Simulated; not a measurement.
# YbBi2Mg2, PBE: a self-consistent calculation at fixed positions

Program: an electronic-structure code (development build), plane waves with its own PAW datasets. The cell is strained, with displaced atoms. It was generated, and needn't be a real material.

## Input

Lengths are in Å, energies in eV and positions fractional. Keys for the starting density, mixing and convergence are left out.

```yaml
crystal:
  lattice:
    - [2.24756, 4.161981, 0.035539]
    - [-2.418751, 4.260818, -0.050823]
    - [0.139714, -0.014276, 7.645551]
  atoms:
    - { symbol: Yb, position: [0.946633, 0.00269, 0.98893] }
    - { symbol: Bi, position: [0.702679, 0.586264, 0.261791] }
    - { symbol: Bi, position: [0.321434, 0.351183, 0.763496] }
    - { symbol: Mg, position: [0.681909, 0.688113, 0.628728] }
    - { symbol: Mg, position: [0.347993, 0.319492, 0.365613] }
kpoints:
  mp_grid: { grid: [5, 4, 3], shift: [0.5, 0.0, 0.0] }
magnetization:
  spin_polarized: false
scf:
  occupations: { method: fermi_dirac }
  lower_state_search: "off"
hamiltonian:
  pseudopotentials: { kind: paw }
  xc: pbe
basis:
  ecutwfc: 420
```

## Result

- Free energy: -42437.7694 eV per cell, -8487.5539 eV per atom (its zero depends on the PAW datasets)
- Energy extrapolated to zero smearing: -42437.7353 eV per cell
- Valence electrons: 74
- k-points at the start of the run: 31
- Spin: not polarised

Electrons near each atom are the smooth valence density's integral over a sphere (radii in Å: Yb 1.40, Bi 1.40, Mg 1.40). The spheres may overlap, only waves up to 11 Å⁻¹ are summed, and the values aren't ionic charges.

| Atom | Electrons |
|---|---|
| Yb 1 | 22.00 |
| Bi 2 | 13.08 |
| Bi 3 | 13.07 |
| Mg 4 | 8.91 |
| Mg 5 | 8.93 |

Long-wave Fourier components of the smooth valence density, as its integral over the cell times exp(-iG·r), in electrons:

| h k l | d, Å | Re | Im |
|---|---|---|---|
| 0 0 1 | 7.642 | 9.80 | 1.31 |
| 1 1 0 | 4.209 | 1.23 | 6.22 |
| 0 1 0 | 4.151 | -2.60 | -3.24 |
| 1 0 0 | 4.008 | 2.53 | 7.55 |
| 0 0 2 | 3.821 | -2.55 | 5.71 |
| 0 1 -1 | 3.701 | 20.1 | -5.78 |
| 1 1 -1 | 3.690 | 32.5 | 8.50 |
| 1 1 1 | 3.683 | 14.0 | 4.66 |
| 0 1 1 | 3.597 | 24.5 | 2.47 |
| 1 0 1 | 3.594 | 29.4 | 4.76 |
| 1 0 -1 | 3.506 | 14.5 | 3.01 |
| 0 1 -2 | 2.860 | 14.0 | 2.06 |
| 1 1 -2 | 2.833 | 32.5 | 2.49 |
| 1 1 2 | 2.825 | 9.07 | 7.69 |

This state isn't known to be the ground state.
